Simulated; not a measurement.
# SbSe4Sr3, PBE: a self-consistent calculation at fixed positions

Program: an electronic-structure code (development build), plane waves with its own PAW datasets. The cell is a known structure type with other elements put in, then strained and with its atoms displaced. It was generated, and needn't be a real material.

## Input

Lengths are in Å, energies in eV and positions fractional. Keys for the starting density, mixing and convergence are left out.

```yaml
crystal:
  lattice:
    - [-4.029499, 4.02761, 3.981455]
    - [4.056588, -4.031876, 4.012809]
    - [4.036831, 4.039207, -3.98572]
  atoms:
    - { symbol: Sb, position: [0.026609, 0.014188, 0.033399] }
    - { symbol: Se, position: [0.391533, 0.350501, 0.383743] }
    - { symbol: Se, position: [0.597482, 0.988346, 0.981485] }
    - { symbol: Se, position: [0.966544, 0.033679, 0.600474] }
    - { symbol: Se, position: [0.978175, 0.609065, 0.999077] }
    - { symbol: Sr, position: [0.019601, 0.492364, 0.489766] }
    - { symbol: Sr, position: [0.527298, 0.042729, 0.575243] }
    - { symbol: Sr, position: [0.483447, 0.536766, 0.96072] }
kpoints:
  mp_grid: { grid: [3, 3, 3], shift: [0.5, 0.5, 0.0] }
magnetization:
  spin_polarized: false
scf:
  occupations: { method: cold, width: 0.0964 }
  lower_state_search: "off"
hamiltonian:
  pseudopotentials: { kind: paw }
  xc: pbe
basis:
  ecutwfc: 420
```

## Result

- Free energy: -39001.9184 eV per cell, -4875.2398 eV per atom (its zero depends on the PAW datasets)
- Energy extrapolated to zero smearing: -39001.9199 eV per cell
- Valence electrons: 109
- k-points at the start of the run: 14
- Spin: not polarised

Electrons near each atom are the smooth valence density's integral over a sphere (radii in Å: Sb 1.40, Se 1.40, Sr 1.40). The spheres may overlap, only waves up to 11 Å⁻¹ are summed, and the values aren't ionic charges.

| Atom | Electrons |
|---|---|
| Sb 1 | 13.08 |
| Se 2 | 15.09 |
| Se 3 | 15.05 |
| Se 4 | 14.94 |
| Se 5 | 14.99 |
| Sr 6 | 7.94 |
| Sr 7 | 8.02 |
| Sr 8 | 7.99 |

Long-wave Fourier components of the smooth valence density, as its integral over the cell times exp(-iG·r), in electrons:

| h k l | d, Å | Re | Im |
|---|---|---|---|
| 0 0 1 | 5.719 | 11.7 | 2.97 |
| 1 -1 0 | 5.708 | 10.8 | 2.91 |
| 0 1 0 | 5.707 | 13.8 | -6.25 |
| 0 1 -1 | 5.681 | 10.1 | 8.99 |
| 1 0 0 | 5.675 | 10.3 | 1.71 |
| 1 0 -1 | 5.668 | 13.0 | 5.28 |
| 1 -1 -1 | 4.047 | -3.32 | 3.23 |
| 1 -1 1 | 4.033 | -16.4 | -8.39 |
| 1 1 -1 | 3.997 | -11.1 | -6.40 |
| 0 1 1 | 3.304 | -1.24 | 31.0 |
| 1 -2 0 | 3.301 | 2.74 | 31.6 |
| 1 0 1 | 3.295 | -4.43 | 15.2 |
| 1 -2 1 | 3.293 | -3.97 | 7.90 |
| 1 0 -2 | 3.291 | 2.33 | 29.2 |

This state isn't known to be the ground state.
